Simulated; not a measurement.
# O2S2La2Cu2, PBE +U: a self-consistent calculation at fixed positions

Program: an electronic-structure code (development build), plane waves with its own PAW datasets. The cell is strained, with displaced atoms. It was generated, and needn't be a real material.

## Input

Lengths are in Å, energies in eV and positions fractional. Keys for the starting density, mixing and convergence are left out.

```yaml
crystal:
  lattice:
    - [3.977759, 0.027611, 0.02843]
    - [0.027611, 3.948161, -0.009688]
    - [0.060594, -0.020648, 8.516081]
  atoms:
    - { symbol: O, position: [0.271327, 0.786916, 0.990888] }
    - { symbol: O, position: [0.736481, 0.219762, 0.00554] }
    - { symbol: S, position: [0.225701, 0.225347, 0.668606] }
    - { symbol: S, position: [0.739036, 0.771606, 0.346967] }
    - { symbol: La, position: [0.268772, 0.290961, 0.157784] }
    - { symbol: La, position: [0.786008, 0.753056, 0.858806] }
    - { symbol: Cu, position: [0.205962, 0.806257, 0.49449] }
    - { symbol: Cu, position: [0.772734, 0.227829, 0.499883] }
kpoints:
  mp_grid: { grid: [5, 5, 2], shift: [0.0, 0.0, 0.0] }
magnetization:
  spin_polarized: true
scf:
  occupations: { method: gaussian, width: 0.1354 }
hamiltonian:
  pseudopotentials: { kind: paw }
  xc: pbe
  hubbard:
    projectors: all-electron-ortho-atomic
    sites: [{ species: Cu, l: d, u_eff: 5.22 }]
basis:
  ecutwfc: 420
```

## Result

- Free energy: -28699.2530 eV per cell, -3587.4066 eV per atom (its zero depends on the PAW datasets)
- Energy extrapolated to zero smearing: -28699.2530 eV per cell
- Valence electrons: 84
- k-points at the start of the run: 26
- Spin: collinear, with every site's spin moment under 0.01 μB

Electrons near each atom are the smooth valence density's integral over a sphere (radii in Å: O 0.95, S 1.32, La 1.40, Cu 1.40). The spheres may overlap, only waves up to 11 Å⁻¹ are summed, and the values aren't ionic charges.

| Atom | Electrons |
|---|---|
| O 1 | 5.73 |
| O 2 | 5.73 |
| S 3 | 5.46 |
| S 4 | 5.52 |
| La 5 | 8.27 |
| La 6 | 8.40 |
| Cu 7 | 18.83 |
| Cu 8 | 18.78 |

Long-wave Fourier components of the smooth valence density, as the integral over the cell of the density times exp(-iG·r), in electrons:

| h k l | d, Å | Re | Im |
|---|---|---|---|
| 0 0 1 | 8.515 | -19.5 | -0.77 |
| 0 0 2 | 4.258 | 36.2 | 2.16 |
| 1 0 0 | 3.977 | 6.57 | 0.41 |
| 0 1 0 | 3.948 | 9.75 | -0.68 |
| 1 0 1 | 3.623 | -9.97 | 1.66 |
| 0 1 -1 | 3.588 | -4.18 | -0.06 |
| 1 0 -1 | 3.584 | -4.75 | -2.24 |
| 0 1 1 | 3.575 | -9.20 | 2.19 |
| 1 0 2 | 2.927 | -5.11 | 2.69 |
| 0 1 -2 | 2.902 | 22.2 | -1.07 |
| 0 1 2 | 2.888 | -4.28 | 1.61 |
| 1 0 -2 | 2.886 | 14.6 | 0.64 |
| 0 0 3 | 2.838 | -21.9 | -0.84 |
| 1 1 0 | 2.822 | 25.1 | 0.12 |

This state isn't known to be the ground state.
